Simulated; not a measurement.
# ZnCo, PBE0: a self-consistent calculation at fixed positions

Program: an electronic-structure code (development build), plane waves with its own PAW datasets. The cell is a known structure type with other elements put in, at an estimated volume. It was generated, and needn't be a real material.

## Input

Lengths are in Å, energies in eV and positions fractional. Keys for the starting density, mixing and convergence are left out.

```yaml
crystal:
  lattice:
    - [2.842018, 0.0, 0.0]
    - [0.0, 2.842018, 0.0]
    - [0.0, 0.0, 2.842018]
  atoms:
    - { symbol: Zn, position: [0.0, 0.0, 0.0] }
    - { symbol: Co, position: [0.5, 0.5, 0.5] }
kpoints:
  mp_grid: { grid: [4, 4, 4], shift: [0, 0, 0] }
magnetization:
  spin_polarized: false
scf:
  occupations: { method: fermi_dirac }
hamiltonian:
  pseudopotentials: { kind: paw }
  xc: pbe0
basis:
  ecutwfc: 420
```

## Result

The hybrid ran on the mesh above. Its free energy and density were then corrected to a 6×6×6 mesh, by adding the change that a PBE run showed between the two meshes.

- Free energy: -8442.4563 eV per cell, -4221.2282 eV per atom (its zero depends on the PAW datasets)
- Valence electrons: 29
- k-points at the start of the run: 10
- Spin: not polarised

Electrons near each atom are the smooth valence density's integral over a sphere (radii in Å: Zn 1.40, Co 1.39). The spheres may overlap, only waves up to 11 Å⁻¹ are summed, and the values aren't ionic charges.

| Atom | Electrons |
|---|---|
| Zn 1 | 11.72 |
| Co 2 | 16.85 |

Long-wave Fourier components of the smooth valence density, as the integral over the cell of the density times exp(-iG·r), in electrons:

| h k l | d, Å | Re | Im |
|---|---|---|---|
| 0 0 1 | 2.842 | -4.09 | 0.00 |
| 0 1 0 | 2.842 | -4.09 | 0.00 |
| 1 0 0 | 2.842 | -4.09 | 0.00 |
| 0 1 1 | 2.010 | 16.0 | 0.00 |
| 0 1 -1 | 2.010 | 16.0 | 0.00 |
| 1 0 1 | 2.010 | 16.0 | 0.00 |
| 1 0 -1 | 2.010 | 16.0 | 0.00 |
| 1 1 0 | 2.010 | 16.0 | 0.00 |
| 1 -1 0 | 2.010 | 16.0 | 0.00 |
| 1 1 1 | 1.641 | -2.57 | 0.00 |
| 1 1 -1 | 1.641 | -2.57 | 0.00 |
| 1 -1 1 | 1.641 | -2.57 | 0.00 |
| 1 -1 -1 | 1.641 | -2.57 | 0.00 |
| 0 0 2 | 1.421 | 11.2 | 0.00 |

This state isn't known to be the ground state. Spin polarisation was switched off, and a magnetic state may lie much lower.
